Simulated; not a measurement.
# ZrB2, r2SCAN: a self-consistent calculation at fixed positions

Program: an electronic-structure code (development build), plane waves with its own PAW datasets. The cell matches entry 1510856 of the Crystallography Open Database, at 1.035 times its volume per atom.

## Input

Lengths are in Å, energies in eV and positions fractional. Keys for the starting density, mixing and convergence are left out.

```yaml
crystal:
  lattice:
    - [1.600761, 2.7726, 0.0]
    - [-1.600761, 2.7726, 0.0]
    - [0.0, 0.0, 3.560619]
  atoms:
    - { symbol: Zr, position: [0.0, 0.0, 0.0] }
    - { symbol: B, position: [0.3333, 0.3334, 0.5] }
    - { symbol: B, position: [0.6666, 0.6667, 0.5] }
kpoints:
  mp_grid: { grid: [6, 6, 5], shift: [0.0, 0.0, 0.0] }
magnetization:
  spin_polarized: false
scf:
  occupations: { method: fermi_dirac }
  lower_state_search: "off"
hamiltonian:
  pseudopotentials: { kind: paw }
  xc: r2scan
basis:
  ecutwfc: 500
```

## Result

- Free energy: -4511.2792 eV per cell, -1503.7597 eV per atom (its zero depends on the PAW datasets)
- Energy extrapolated to zero smearing: -4511.2700 eV per cell
- Valence electrons: 18
- k-points at the start of the run: 39
- Spin: not polarised

Electrons near each atom are the smooth valence density's integral over a sphere (radii in Å: Zr 1.40, B 1.15). The spheres may overlap, only waves up to 11 Å⁻¹ are summed, and the values aren't ionic charges.

| Atom | Electrons |
|---|---|
| Zr 1 | 10.28 |
| B 2 | 3.17 |
| B 3 | 3.17 |

Long-wave Fourier components of the smooth valence density, as its integral over the cell times exp(-iG·r), in electrons:

| h k l | d, Å | Re | Im |
|---|---|---|---|
| 0 0 1 | 3.561 | 3.65 | 0.00 |
| 1 1 0 | 2.773 | 4.08 | 0.00 |
| 0 1 0 | 2.773 | 4.08 | 0.00 |
| 1 0 0 | 2.773 | 4.08 | 0.00 |
| 1 1 1 | 2.188 | 4.42 | 0.00 |
| 1 1 -1 | 2.188 | 4.42 | 0.00 |
| 0 1 1 | 2.188 | 4.42 | 0.00 |
| 0 1 -1 | 2.188 | 4.42 | 0.00 |
| 1 0 1 | 2.188 | 4.42 | 0.00 |
| 1 0 -1 | 2.188 | 4.42 | 0.00 |
| 0 0 2 | 1.780 | 2.95 | 0.00 |
| 1 2 0 | 1.601 | 1.95 | 0.00 |
| 2 1 0 | 1.601 | 1.95 | 0.00 |
| 1 -1 0 | 1.601 | 1.95 | 0.00 |

This state isn't known to be the ground state.
